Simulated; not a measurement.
# Rh4Mn2Al2, PBEsol: a self-consistent calculation at fixed positions

Program: an electronic-structure code (development build), plane waves with its own PAW datasets. The cell is a known structure type with other elements put in, at an estimated volume. It was generated, and needn't be a real material.

## Input

Lengths are in Å, energies in eV and positions fractional. Keys for the starting density, mixing and convergence are left out.

```yaml
crystal:
  lattice:
    - [2.94226693, 2.94226693, 5.88453387]
    - [5.88453387, 2.94226693, 2.94226693]
    - [2.94226693, 5.88453387, 2.94226693]
  atoms:
    - { symbol: Rh, position: [0.125, 0.125, 0.125] }
    - { symbol: Rh, position: [0.625, 0.625, 0.625] }
    - { symbol: Rh, position: [0.375, 0.375, 0.375] }
    - { symbol: Rh, position: [0.875, 0.875, 0.875] }
    - { symbol: Mn, position: [0.0, 0.0, 0.0] }
    - { symbol: Mn, position: [0.5, 0.5, 0.5] }
    - { symbol: Al, position: [0.25, 0.25, 0.25] }
    - { symbol: Al, position: [0.75, 0.75, 0.75] }
kpoints:
  mp_grid: { grid: [5, 5, 5], shift: [0.0, 0.0, 0.0] }
magnetization:
  spin_polarized: false
scf:
  occupations: { method: fermi_dirac }
hamiltonian:
  pseudopotentials: { kind: paw }
  xc: pbesol
basis:
  ecutwfc: 420
```

## Result

- Free energy: -34143.9785 eV per cell, -4267.9973 eV per atom (its zero depends on the PAW datasets)
- Energy extrapolated to zero smearing: -34143.6525 eV per cell
- Valence electrons: 104
- k-points at the start of the run: 19
- Spin: not polarised

Electrons near each atom are the smooth valence density's integral over a sphere (radii in Å: Rh 1.40, Mn 1.40, Al 1.40). The spheres may overlap, only waves up to 11 Å⁻¹ are summed, and the values aren't ionic charges.

| Atom | Electrons |
|---|---|
| Rh 1 | 16.58 |
| Rh 2 | 16.58 |
| Rh 3 | 16.58 |
| Rh 4 | 16.58 |
| Mn 5 | 14.92 |
| Mn 6 | 14.92 |
| Al 7 | 2.72 |
| Al 8 | 2.72 |

Long-wave Fourier components of the smooth valence density, as its integral over the cell times exp(-iG·r), in electrons:

| h k l | d, Å | Re | Im |
|---|---|---|---|
| 1 1 0 | 3.397 | 20.7 | 0.00 |
| 0 1 1 | 3.397 | 20.7 | 0.00 |
| 1 0 1 | 3.397 | 20.7 | 0.00 |
| 2 2 2 | 3.397 | 20.7 | 0.00 |
| 1 2 1 | 2.942 | -20.6 | 0.00 |
| 2 1 1 | 2.942 | -20.6 | 0.00 |
| 1 1 2 | 2.942 | -20.6 | 0.00 |
| 1 0 -1 | 2.080 | 43.4 | 0.00 |
| 1 -1 0 | 2.080 | 43.4 | 0.00 |
| 0 1 -1 | 2.080 | 43.4 | 0.00 |
| 3 3 2 | 2.080 | 43.4 | 0.00 |
| 2 3 3 | 2.080 | 43.4 | 0.00 |
| 3 2 3 | 2.080 | 43.4 | 0.00 |
| 0 2 0 | 1.774 | 13.4 | 0.00 |

This state isn't known to be the ground state.
